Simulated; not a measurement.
# K6Ir2, PBE: a self-consistent calculation at fixed positions

Program: an electronic-structure code (development build), plane waves with its own PAW datasets. The cell is a known structure type with other elements put in, at an estimated volume. It was generated, and needn't be a real material.

## Input

Lengths are in Å, energies in eV and positions fractional. Keys for the starting density, mixing and convergence are left out.

```yaml
crystal:
  lattice:
    - [0.0, 0.0, 7.543621]
    - [6.200746, -4.358643, 3.771811]
    - [6.200746, 4.358643, -3.771811]
  atoms:
    - { symbol: K, position: [0.0, 0.5, 0.5] }
    - { symbol: K, position: [0.5, 0.0, 0.5] }
    - { symbol: K, position: [0.0, 0.0, 0.5] }
    - { symbol: K, position: [0.5, 0.5, 0.0] }
    - { symbol: K, position: [0.0, 0.5, 0.0] }
    - { symbol: Ir, position: [0.5, 0.0, 0.0] }
    - { symbol: Ir, position: [0.0, 0.0, 0.0] }
    - { symbol: K, position: [0.5, 0.5, 0.5] }
kpoints:
  mp_grid: { grid: [3, 3, 3], shift: [0.0, 0.5, 0.5] }
magnetization:
  spin_polarized: false
scf:
  occupations: { method: cold, width: 0.2226 }
  lower_state_search: "off"
hamiltonian:
  pseudopotentials: { kind: paw }
  xc: pbe
basis:
  ecutwfc: 420
```

## Result

- Free energy: -33087.9631 eV per cell, -4135.9954 eV per atom (its zero depends on the PAW datasets)
- Energy extrapolated to zero smearing: -33087.9940 eV per cell
- Valence electrons: 88
- k-points at the start of the run: 8
- Spin: not polarised

Electrons near each atom are the smooth valence density's integral over a sphere (radii in Å: K 1.40, Ir 1.40). The spheres may overlap, only waves up to 11 Å⁻¹ are summed, and the values aren't ionic charges.

| Atom | Electrons |
|---|---|
| K 1 | 7.82 |
| K 2 | 7.80 |
| K 3 | 7.80 |
| K 4 | 7.80 |
| K 5 | 7.80 |
| Ir 6 | 15.38 |
| Ir 7 | 15.38 |
| K 8 | 7.82 |

Long-wave Fourier components of the smooth valence density, as its integral over the cell times exp(-iG·r), in electrons:

| h k l | d, Å | Re | Im |
|---|---|---|---|
| 0 0 1 | 7.132 | 15.8 | 0.00 |
| 0 1 0 | 7.132 | 15.8 | 0.00 |
| 0 1 1 | 6.201 | 15.3 | 0.00 |
| 0 1 -1 | 4.359 | 13.2 | 0.00 |
| 2 1 -1 | 3.772 | 12.2 | 0.00 |
| 0 1 2 | 3.735 | 11.7 | 0.00 |
| 0 2 1 | 3.735 | 11.7 | 0.00 |
| 0 0 2 | 3.566 | 57.2 | 0.00 |
| 0 2 0 | 3.566 | 57.2 | 0.00 |
| 2 1 -2 | 3.334 | 10.9 | 0.00 |
| 2 2 -1 | 3.334 | 10.9 | 0.00 |
| 2 0 -1 | 3.334 | 10.9 | 0.00 |
| 2 1 0 | 3.334 | 10.9 | 0.00 |
| 2 0 -2 | 3.223 | 53.3 | 0.00 |

This state isn't known to be the ground state.
